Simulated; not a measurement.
# F6KYCs2, PBE: a self-consistent calculation at fixed positions

Program: an electronic-structure code (development build), plane waves with its own PAW datasets. The cell is disordered. It was generated, and needn't be a real material.

## Input

Lengths are in Å, energies in eV and positions fractional. Keys for the starting density, mixing and convergence are left out.

```yaml
crystal:
  lattice:
    - [6.568006, 1.050262, -0.537409]
    - [-0.472325, 5.598679, -0.279834]
    - [1.71323, 0.132465, 6.131948]
  atoms:
    - { symbol: F, position: [0.227029, 0.11761, 0.243209] }
    - { symbol: F, position: [0.368106, 0.330376, 0.334365] }
    - { symbol: F, position: [0.928957, 0.1783, 0.105186] }
    - { symbol: F, position: [0.301888, 0.853553, 0.092025] }
    - { symbol: F, position: [0.142167, 0.921198, 0.598435] }
    - { symbol: F, position: [0.458567, 0.913018, 0.858146] }
    - { symbol: K, position: [0.895328, 0.27376, 0.52239] }
    - { symbol: "Y", position: [0.835117, 0.807923, 0.853481] }
    - { symbol: Cs, position: [0.288708, 0.398006, 0.873135] }
    - { symbol: Cs, position: [0.557487, 0.794525, 0.404977] }
kpoints:
  mp_grid: { grid: [3, 3, 3], shift: [0.5, 0.0, 0.0] }
magnetization:
  spin_polarized: false
scf:
  occupations: { method: fermi_dirac }
  lower_state_search: "off"
hamiltonian:
  pseudopotentials: { kind: paw }
  xc: pbe
basis:
  ecutwfc: 420
```

## Result

- Free energy: -21575.3305 eV per cell, -2157.5330 eV per atom (its zero depends on the PAW datasets)
- Energy extrapolated to zero smearing: -21575.2219 eV per cell
- Valence electrons: 80
- k-points at the start of the run: 14
- Spin: not polarised

Electrons near each atom are the smooth valence density's integral over a sphere (radii in Å: F 0.96, K 1.40, Y 1.40, Cs 1.40). The spheres may overlap, only waves up to 11 Å⁻¹ are summed, and the values aren't ionic charges.

| Atom | Electrons |
|---|---|
| F 1 | 6.58 |
| F 2 | 6.61 |
| F 3 | 6.62 |
| F 4 | 6.64 |
| F 5 | 6.63 |
| F 6 | 6.66 |
| K 7 | 7.87 |
| Y 8 | 8.61 |
| Cs 9 | 6.70 |
| Cs 10 | 6.69 |

Long-wave Fourier components of the smooth valence density, as its integral over the cell times exp(-iG·r), in electrons:

| h k l | d, Å | Re | Im |
|---|---|---|---|
| 1 0 0 | 6.525 | 0.59 | -14.2 |
| 0 0 1 | 6.238 | 3.49 | -2.18 |
| 0 1 0 | 5.596 | 18.6 | -1.69 |
| 1 0 1 | 5.026 | -10.3 | 0.46 |
| 1 1 0 | 4.449 | -1.81 | -14.9 |
| 0 1 -1 | 4.309 | 17.9 | 6.01 |
| 1 0 -1 | 4.125 | 6.63 | -5.75 |
| 1 -1 0 | 4.072 | 6.35 | 5.59 |
| 0 1 1 | 4.035 | -9.03 | 5.96 |
| 1 1 1 | 3.768 | -12.3 | 0.22 |
| 1 -1 1 | 3.711 | -1.57 | -0.52 |
| 1 1 -1 | 3.491 | 3.70 | 4.36 |
| 2 0 0 | 3.262 | -4.96 | 18.8 |
| 1 -1 -1 | 3.172 | -3.23 | 7.91 |

This state isn't known to be the ground state.
